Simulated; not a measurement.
# Cd8Br4N4, PBE: a self-consistent calculation at fixed positions

Program: an electronic-structure code (development build), plane waves with its own PAW datasets. The cell is a known structure type with other elements put in, at an estimated volume. It was generated, and needn't be a real material.

## Input

Lengths are in Å, energies in eV and positions fractional. Keys for the starting density, mixing and convergence are left out.

```yaml
crystal:
  lattice:
    - [6.95583, 0.0, 0.0]
    - [0.0, 8.380545, 0.0]
    - [0.0, 0.0, 6.732545]
  atoms:
    - { symbol: Cd, position: [0.37743, 0.32463, 0.67579] }
    - { symbol: Cd, position: [0.62257, 0.67537, 0.17579] }
    - { symbol: Cd, position: [0.12257, 0.82463, 0.17579] }
    - { symbol: Cd, position: [0.87743, 0.17537, 0.67579] }
    - { symbol: Cd, position: [0.02889, 0.44746, 0.32418] }
    - { symbol: Cd, position: [0.97111, 0.55254, 0.82418] }
    - { symbol: Cd, position: [0.47111, 0.94746, 0.82418] }
    - { symbol: Cd, position: [0.52889, 0.05254, 0.32418] }
    - { symbol: Br, position: [0.5814, 0.6222, 0.6244] }
    - { symbol: Br, position: [0.4186, 0.3778, 0.1244] }
    - { symbol: Br, position: [0.9186, 0.1222, 0.1244] }
    - { symbol: Br, position: [0.0814, 0.8778, 0.6244] }
    - { symbol: "N", position: [0.0762, 0.3734, 0.6245] }
    - { symbol: "N", position: [0.9238, 0.6266, 0.1245] }
    - { symbol: "N", position: [0.4238, 0.8734, 0.1245] }
    - { symbol: "N", position: [0.5762, 0.1266, 0.6245] }
kpoints:
  mp_grid: { grid: [3, 2, 3], shift: [0.0, 0.0, 0.5] }
magnetization:
  spin_polarized: false
scf:
  occupations: { method: fermi_dirac }
  lower_state_search: "off"
hamiltonian:
  pseudopotentials: { kind: paw }
  xc: pbe
total_charge: 1
basis:
  ecutwfc: 420
```

## Result

- Free energy: -78711.9821 eV per cell, -4919.4989 eV per atom (its zero depends on the PAW datasets)
- Energy extrapolated to zero smearing: -78711.8600 eV per cell
- Valence electrons: 207
- k-points at the start of the run: 8
- Spin: not polarised

Electrons near each atom are the smooth valence density's integral over a sphere (radii in Å: Cd 1.40, Br 1.40, N 1.02). The spheres may overlap, only waves up to 11 Å⁻¹ are summed, and the values aren't ionic charges.

| Atom | Electrons |
|---|---|
| Cd 1 | 18.69 |
| Cd 2 | 18.69 |
| Cd 3 | 18.69 |
| Cd 4 | 18.69 |
| Cd 5 | 18.74 |
| Cd 6 | 18.74 |
| Cd 7 | 18.74 |
| Cd 8 | 18.74 |
| Br 9 | 5.99 |
| Br 10 | 5.99 |
| Br 11 | 5.99 |
| Br 12 | 5.99 |
| N 13 | 4.71 |
| N 14 | 4.71 |
| N 15 | 4.71 |
| N 16 | 4.71 |

Long-wave Fourier components of the smooth valence density, as its integral over the cell times exp(-iG·r), in electrons:

| h k l | d, Å | Re | Im |
|---|---|---|---|
| 1 1 0 | 5.352 | -39.8 | 0.00 |
| 1 -1 0 | 5.352 | -39.8 | 0.00 |
| 0 1 1 | 5.249 | 33.6 | 36.3 |
| 0 1 -1 | 5.249 | -33.6 | 36.3 |
| 0 2 0 | 4.190 | 12.9 | 0.00 |
| 1 1 1 | 4.190 | -7.60 | -13.3 |
| 1 1 -1 | 4.190 | 7.60 | -13.3 |
| 1 -1 1 | 4.190 | -7.60 | -13.3 |
| 1 -1 -1 | 4.190 | 7.60 | -13.3 |
| 1 2 0 | 3.589 | 54.7 | 0.00 |
| 1 -2 0 | 3.589 | -54.7 | 0.00 |
| 2 0 0 | 3.478 | 73.0 | 0.00 |
| 0 0 2 | 3.366 | -68.4 | -29.0 |
| 2 1 0 | 3.212 | 42.6 | 0.00 |

This state isn't known to be the ground state.
